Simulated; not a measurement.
# Mo2HRh2, r2SCAN: a self-consistent calculation at fixed positions

Program: an electronic-structure code (development build), plane waves with its own PAW datasets. The cell is a known structure type with other elements put in, at an estimated volume. It was generated, and needn't be a real material.

## Input

Lengths are in Å, energies in eV and positions fractional. Keys for the starting density, mixing and convergence are left out.

```yaml
crystal:
  lattice:
    - [0.0, 3.660965, 0.0]
    - [3.660965, 0.0, 0.0]
    - [1.830482, 1.830482, -4.492794]
  atoms:
    - { symbol: Mo, position: [0.362, 0.362, 0.276] }
    - { symbol: Mo, position: [0.638, 0.638, 0.724] }
    - { symbol: H, position: [0.0, 0.0, 0.0] }
    - { symbol: Rh, position: [0.75, 0.25, 0.5] }
    - { symbol: Rh, position: [0.25, 0.75, 0.5] }
kpoints:
  mp_grid: { grid: [5, 5, 4], shift: [0.0, 0.0, 0.5] }
magnetization:
  spin_polarized: false
scf:
  occupations: { method: gaussian, width: 0.011 }
  lower_state_search: "off"
hamiltonian:
  pseudopotentials: { kind: paw }
  xc: r2scan
basis:
  ecutwfc: 500
```

## Result

- Free energy: -22763.5363 eV per cell, -4552.7073 eV per atom (its zero depends on the PAW datasets)
- Energy extrapolated to zero smearing: -22763.5361 eV per cell
- Valence electrons: 63
- k-points at the start of the run: 30
- Spin: not polarised

Electrons near each atom are the smooth valence density's integral over a sphere (radii in Å: Mo 1.40, H 0.66, Rh 1.40). The spheres may overlap, only waves up to 11 Å⁻¹ are summed, and the values aren't ionic charges.

| Atom | Electrons |
|---|---|
| Mo 1 | 14.91 |
| Mo 2 | 14.91 |
| H 3 | 0.50 |
| Rh 4 | 18.62 |
| Rh 5 | 18.62 |

Long-wave Fourier components of the smooth valence density, as its integral over the cell times exp(-iG·r), in electrons:

| h k l | d, Å | Re | Im |
|---|---|---|---|
| 0 0 1 | 4.493 | -29.9 | 0.00 |
| 0 1 0 | 3.390 | -10.6 | 0.00 |
| 1 0 0 | 3.390 | -10.6 | 0.00 |
| 0 1 1 | 3.390 | -10.6 | 0.00 |
| 1 0 1 | 3.390 | -10.6 | 0.00 |
| 1 -1 0 | 2.589 | -4.93 | 0.00 |
| 1 1 1 | 2.589 | -4.95 | 0.00 |
| 0 1 2 | 2.318 | 10.3 | 0.00 |
| 0 1 -1 | 2.318 | 10.3 | 0.00 |
| 1 0 2 | 2.318 | 10.3 | 0.00 |
| 1 0 -1 | 2.318 | 10.3 | 0.00 |
| 0 0 2 | 2.246 | 6.29 | 0.00 |
| 1 1 0 | 2.243 | 14.6 | 0.00 |
| 1 1 2 | 2.243 | 14.6 | 0.00 |

This state isn't known to be the ground state.
